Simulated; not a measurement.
# Ir4Cm2, PBEsol: a self-consistent calculation at fixed positions

Program: an electronic-structure code (development build), plane waves with its own PAW datasets. The cell matches entry 1524325 of the Crystallography Open Database, at 0.963 times its volume per atom.

## Input

Lengths are in Å, energies in eV and positions fractional. Keys for the starting density, mixing and convergence are left out.

```yaml
crystal:
  lattice:
    - [0.0, 3.73277195, 3.73277195]
    - [3.73277195, 0.0, 3.73277195]
    - [3.73277195, 3.73277195, 0.0]
  atoms:
    - { symbol: Ir, position: [0.625, 0.625, 0.625] }
    - { symbol: Ir, position: [0.125, 0.625, 0.625] }
    - { symbol: Ir, position: [0.625, 0.625, 0.125] }
    - { symbol: Ir, position: [0.625, 0.125, 0.625] }
    - { symbol: Cm, position: [0.0, 0.0, 0.0] }
    - { symbol: Cm, position: [0.25, 0.25, 0.25] }
kpoints:
  mp_grid: { grid: [4, 4, 4], shift: [0.0, 0.0, 0.0] }
magnetization:
  spin_polarized: false
scf:
  occupations: { method: cold, width: 0.0142 }
  lower_state_search: "off"
hamiltonian:
  pseudopotentials: { kind: paw }
  xc: pbesol
basis:
  ecutwfc: 420
```

## Result

- Free energy: -79179.8127 eV per cell, -13196.6354 eV per atom (its zero depends on the PAW datasets)
- Energy extrapolated to zero smearing: -79179.8130 eV per cell
- Valence electrons: 104
- k-points at the start of the run: 8
- Spin: not polarised

Electrons near each atom are the smooth valence density's integral over a sphere (radii in Å: Ir 1.40, Cm 1.40). The spheres may overlap, only waves up to 11 Å⁻¹ are summed, and the values aren't ionic charges.

| Atom | Electrons |
|---|---|
| Ir 1 | 16.22 |
| Ir 2 | 16.22 |
| Ir 3 | 16.22 |
| Ir 4 | 16.22 |
| Cm 5 | 15.62 |
| Cm 6 | 15.62 |

Long-wave Fourier components of the smooth valence density, as its integral over the cell times exp(-iG·r), in electrons:

| h k l | d, Å | Re | Im |
|---|---|---|---|
| 0 0 1 | 4.310 | -5.40 | 5.40 |
| 0 1 0 | 4.310 | -5.40 | 5.40 |
| 1 0 0 | 4.310 | -5.40 | 5.40 |
| 1 1 1 | 4.310 | -5.40 | -5.40 |
| 1 2 1 | 2.639 | 16.4 | 0.00 |
| 2 1 1 | 2.639 | 16.4 | 0.00 |
| 0 1 -1 | 2.639 | 16.4 | 0.00 |
| 1 0 -1 | 2.639 | 16.4 | 0.00 |
| 1 1 2 | 2.639 | 16.4 | 0.00 |
| 1 -1 0 | 2.639 | 16.4 | 0.00 |
| 0 1 2 | 2.251 | 16.4 | 16.4 |
| 0 2 1 | 2.251 | 16.4 | 16.4 |
| 1 0 2 | 2.251 | 16.4 | 16.4 |
| 1 1 -1 | 2.251 | 16.4 | -16.4 |

This state isn't known to be the ground state.
